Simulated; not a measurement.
# MnO6MoBa2, a composed functional: a self-consistent calculation at fixed positions

Program: an electronic-structure code (development build), plane waves with its own PAW datasets. The cell matches entry 1533568 of the Crystallography Open Database, at 1.034 times its volume per atom.

## Input

Lengths are in Å, energies in eV and positions fractional. Keys for the starting density, mixing and convergence are left out.

```yaml
crystal:
  lattice:
    - [0.0, 4.130183, 4.130183]
    - [4.130183, 0.0, 4.130183]
    - [4.130183, 4.130183, 0.0]
  atoms:
    - { symbol: Mn, position: [0.0, 0.0, 0.0] }
    - { symbol: O, position: [0.7357, 0.2643, 0.2643] }
    - { symbol: O, position: [0.2643, 0.7357, 0.2643] }
    - { symbol: O, position: [0.2643, 0.7357, 0.7357] }
    - { symbol: O, position: [0.7357, 0.2643, 0.7357] }
    - { symbol: O, position: [0.2643, 0.2643, 0.7357] }
    - { symbol: O, position: [0.7357, 0.7357, 0.2643] }
    - { symbol: Mo, position: [0.5, 0.5, 0.5] }
    - { symbol: Ba, position: [0.25, 0.25, 0.25] }
    - { symbol: Ba, position: [0.75, 0.75, 0.75] }
kpoints:
  mp_grid: { grid: [2, 2, 2], shift: [0, 0, 0] }
magnetization:
  spin_polarized: false
scf:
  occupations: { method: cold, width: 0.0805 }
hamiltonian:
  pseudopotentials: { kind: paw }
  xc: { exchange: pbesol, correlation: pbesol, exx: { coeff: 0.26 } }
basis:
  ecutwfc: 420
```

## Result

The hybrid ran on the mesh above. Its free energy and density were then corrected to a 4×4×4 mesh, by adding the change that a PBEsol run showed between the two meshes.

- Free energy: -23958.7870 eV per cell, -2395.8787 eV per atom (its zero depends on the PAW datasets)
- Valence electrons: 85
- k-points at the start of the run: 3
- Spin: not polarised

Electrons near each atom are the smooth valence density's integral over a sphere (radii in Å: Mn 1.40, O 0.95, Mo 1.40, Ba 1.40). The spheres may overlap, only waves up to 11 Å⁻¹ are summed, and the values aren't ionic charges.

| Atom | Electrons |
|---|---|
| Mn 1 | 14.22 |
| O 2 | 5.69 |
| O 3 | 5.69 |
| O 4 | 5.69 |
| O 5 | 5.69 |
| O 6 | 5.69 |
| O 7 | 5.69 |
| Mo 8 | 13.45 |
| Ba 9 | 7.34 |
| Ba 10 | 7.34 |

Long-wave Fourier components of the smooth valence density, as its integral over the cell times exp(-iG·r), in electrons:

| h k l | d, Å | Re | Im |
|---|---|---|---|
| 0 0 1 | 4.769 | -0.76 | 0.00 |
| 0 1 0 | 4.769 | -0.76 | 0.00 |
| 1 0 0 | 4.769 | -0.76 | 0.00 |
| 1 1 1 | 4.769 | -0.76 | 0.00 |
| 0 1 1 | 4.130 | 21.4 | 0.00 |
| 1 0 1 | 4.130 | 21.4 | 0.00 |
| 1 1 0 | 4.130 | 21.4 | 0.00 |
| 0 1 -1 | 2.921 | 15.2 | 0.00 |
| 1 0 -1 | 2.921 | 15.2 | 0.00 |
| 1 1 2 | 2.921 | 15.2 | 0.00 |
| 1 2 1 | 2.921 | 15.2 | 0.00 |
| 1 -1 0 | 2.921 | 15.2 | 0.00 |
| 2 1 1 | 2.921 | 15.2 | 0.00 |
| 0 1 2 | 2.491 | 3.83 | 0.00 |

This state isn't known to be the ground state.
